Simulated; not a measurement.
# La3Ni2O10, revPBE: a self-consistent calculation at fixed positions

Program: an electronic-structure code (development build), plane waves with its own PAW datasets. The cell is a known structure type with other elements put in, then strained and with its atoms displaced. It was generated, and needn't be a real material.

## Input

Lengths are in Å, energies in eV and positions fractional. Keys for the starting density, mixing and convergence are left out.

```yaml
crystal:
  lattice:
    - [3.991993, 4.091955, 0.027565]
    - [3.974765, -4.07484, -0.006989]
    - [3.032461, -0.020675, -6.380017]
  atoms:
    - { symbol: La, position: [0.482047, 0.489001, 0.003918] }
    - { symbol: La, position: [0.232187, 0.752547, 0.520199] }
    - { symbol: La, position: [0.775371, 0.277307, 0.479354] }
    - { symbol: Ni, position: [0.141939, 0.151006, 0.814411] }
    - { symbol: Ni, position: [0.874126, 0.871988, 0.188758] }
    - { symbol: O, position: [0.846958, 0.869273, 0.889227] }
    - { symbol: O, position: [0.143203, 0.132855, 0.116627] }
    - { symbol: O, position: [0.414711, 0.914838, 0.769361] }
    - { symbol: O, position: [0.097333, 0.608494, 0.220886] }
    - { symbol: O, position: [0.646292, 0.091643, 0.212987] }
    - { symbol: O, position: [0.900608, 0.351369, 0.794409] }
    - { symbol: O, position: [0.388999, 0.41692, 0.713654] }
    - { symbol: O, position: [0.623173, 0.592361, 0.279607] }
    - { symbol: O, position: [0.169806, 0.185217, 0.535033] }
    - { symbol: O, position: [0.824728, 0.823361, 0.48346] }
kpoints:
  mp_grid: { grid: [4, 4, 3], shift: [0.0, 0.0, 0.5] }
magnetization:
  spin_polarized: false
scf:
  occupations: { method: fermi_dirac, width: 0.0107 }
  lower_state_search: "off"
hamiltonian:
  pseudopotentials: { kind: paw }
  xc: revpbe
basis:
  ecutwfc: 420
```

## Result

- Free energy: -36145.6018 eV per cell, -2409.7068 eV per atom (its zero depends on the PAW datasets)
- Energy extrapolated to zero smearing: -36145.5968 eV per cell
- Valence electrons: 129
- k-points at the start of the run: 26
- Spin: not polarised

Electrons near each atom are the smooth valence density's integral over a sphere (radii in Å: La 1.40, Ni 1.38, O 0.95). The spheres may overlap, only waves up to 11 Å⁻¹ are summed, and the values aren't ionic charges.

| Atom | Electrons |
|---|---|
| La 1 | 8.11 |
| La 2 | 8.14 |
| La 3 | 8.21 |
| Ni 4 | 18.36 |
| Ni 5 | 18.33 |
| O 6 | 5.40 |
| O 7 | 5.51 |
| O 8 | 5.48 |
| O 9 | 5.55 |
| O 10 | 5.52 |
| O 11 | 5.54 |
| O 12 | 5.66 |
| O 13 | 5.61 |
| O 14 | 5.56 |
| O 15 | 5.52 |

Long-wave Fourier components of the smooth valence density, as its integral over the cell times exp(-iG·r), in electrons:

| h k l | d, Å | Re | Im |
|---|---|---|---|
| 0 0 1 | 6.388 | 4.10 | 0.05 |
| 1 0 0 | 5.423 | 20.4 | 0.25 |
| 0 1 0 | 5.383 | 16.3 | -2.95 |
| 0 1 1 | 4.991 | 29.1 | -2.13 |
| 1 0 1 | 4.982 | 28.7 | -3.18 |
| 1 -1 0 | 4.083 | 34.4 | 3.79 |
| 1 1 1 | 3.938 | 27.0 | -1.82 |
| 1 0 -1 | 3.610 | -21.9 | 2.49 |
| 1 1 0 | 3.602 | 2.02 | 0.46 |
| 0 1 -1 | 3.583 | -17.3 | -1.76 |
| 1 -1 -1 | 3.454 | 21.0 | 1.61 |
| 1 -1 1 | 3.427 | 13.9 | 1.81 |
| 0 1 2 | 3.248 | -0.12 | -0.96 |
| 1 0 2 | 3.235 | -5.71 | -0.33 |

This state isn't known to be the ground state.
